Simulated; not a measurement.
# Bi4Cu4O4, PBE +U: a self-consistent calculation at fixed positions

Program: an electronic-structure code (development build), plane waves with its own PAW datasets. The cell is a known structure type with other elements put in, at an estimated volume. It was generated, and needn't be a real material.

## Input

Lengths are in Å, energies in eV and positions fractional. Keys for the starting density, mixing and convergence are left out.

```yaml
crystal:
  lattice:
    - [0.0, 0.0, 5.45565452]
    - [4.48847226, -4.48847226, 2.72782676]
    - [4.48847226, 4.48847226, -2.72782676]
  atoms:
    - { symbol: Bi, position: [0.25, 0.18, 0.18] }
    - { symbol: Bi, position: [0.57, 0.18, 0.82] }
    - { symbol: Bi, position: [0.25, 0.82, 0.82] }
    - { symbol: Bi, position: [0.93, 0.82, 0.18] }
    - { symbol: Cu, position: [0.897, 0.203, 0.497] }
    - { symbol: Cu, position: [0.9, 0.497, 0.797] }
    - { symbol: Cu, position: [0.603, 0.797, 0.503] }
    - { symbol: Cu, position: [0.6, 0.503, 0.203] }
    - { symbol: O, position: [0.75, 0.18, 0.18] }
    - { symbol: O, position: [0.07, 0.18, 0.82] }
    - { symbol: O, position: [0.75, 0.82, 0.82] }
    - { symbol: O, position: [0.43, 0.82, 0.18] }
kpoints:
  mp_grid: { grid: [4, 3, 3], shift: [0.0, 0.5, 0.5] }
magnetization:
  spin_polarized: true
scf:
  occupations: { method: cold, width: 0.1518 }
hamiltonian:
  pseudopotentials: { kind: paw }
  xc: pbe
  hubbard: { projectors: atomic, sites: [{ species: Cu, l: d, u_eff: 3.09 }] }
basis:
  ecutwfc: 420
```

## Result

- Free energy: -78345.4944 eV per cell, -6528.7912 eV per atom (its zero depends on the PAW datasets)
- Energy extrapolated to zero smearing: -78345.4957 eV per cell
- Valence electrons: 160
- k-points at the start of the run: 19
- Spin: collinear, with every site's spin moment under 0.01 μB

Electrons near each atom are the smooth valence density's integral over a sphere (radii in Å: Bi 1.40, Cu 1.40, O 0.95). The spheres may overlap, only waves up to 11 Å⁻¹ are summed, and the values aren't ionic charges.

| Atom | Electrons |
|---|---|
| Bi 1 | 12.72 |
| Bi 2 | 12.72 |
| Bi 3 | 12.72 |
| Bi 4 | 12.72 |
| Cu 5 | 18.53 |
| Cu 6 | 18.53 |
| Cu 7 | 18.53 |
| Cu 8 | 18.53 |
| O 9 | 5.62 |
| O 10 | 5.62 |
| O 11 | 5.62 |
| O 12 | 5.62 |

Long-wave Fourier components of the smooth valence density, as its integral over the cell times exp(-iG·r), in electrons:

| h k l | d, Å | Re | Im |
|---|---|---|---|
| 0 1 0 | 6.348 | 5.80 | 0.00 |
| 0 0 1 | 6.348 | 5.80 | 0.00 |
| 1 0 0 | 4.662 | 0.00 | 33.4 |
| 1 0 -1 | 4.662 | 0.00 | -33.4 |
| 1 1 0 | 4.662 | 0.00 | -33.4 |
| 1 1 -1 | 4.662 | 0.00 | 33.4 |
| 0 1 1 | 4.489 | -7.77 | 0.00 |
| 0 1 -1 | 4.489 | -7.76 | 0.00 |
| 1 1 1 | 3.233 | 0.00 | -2.80 |
| 1 2 0 | 3.233 | 0.00 | -1.62 |
| 1 -1 -1 | 3.233 | 0.00 | -1.62 |
| 1 0 -2 | 3.233 | 0.00 | -2.80 |
| 1 0 1 | 3.233 | 0.00 | 1.62 |
| 1 1 -2 | 3.233 | 0.00 | 1.63 |

This state isn't known to be the ground state.
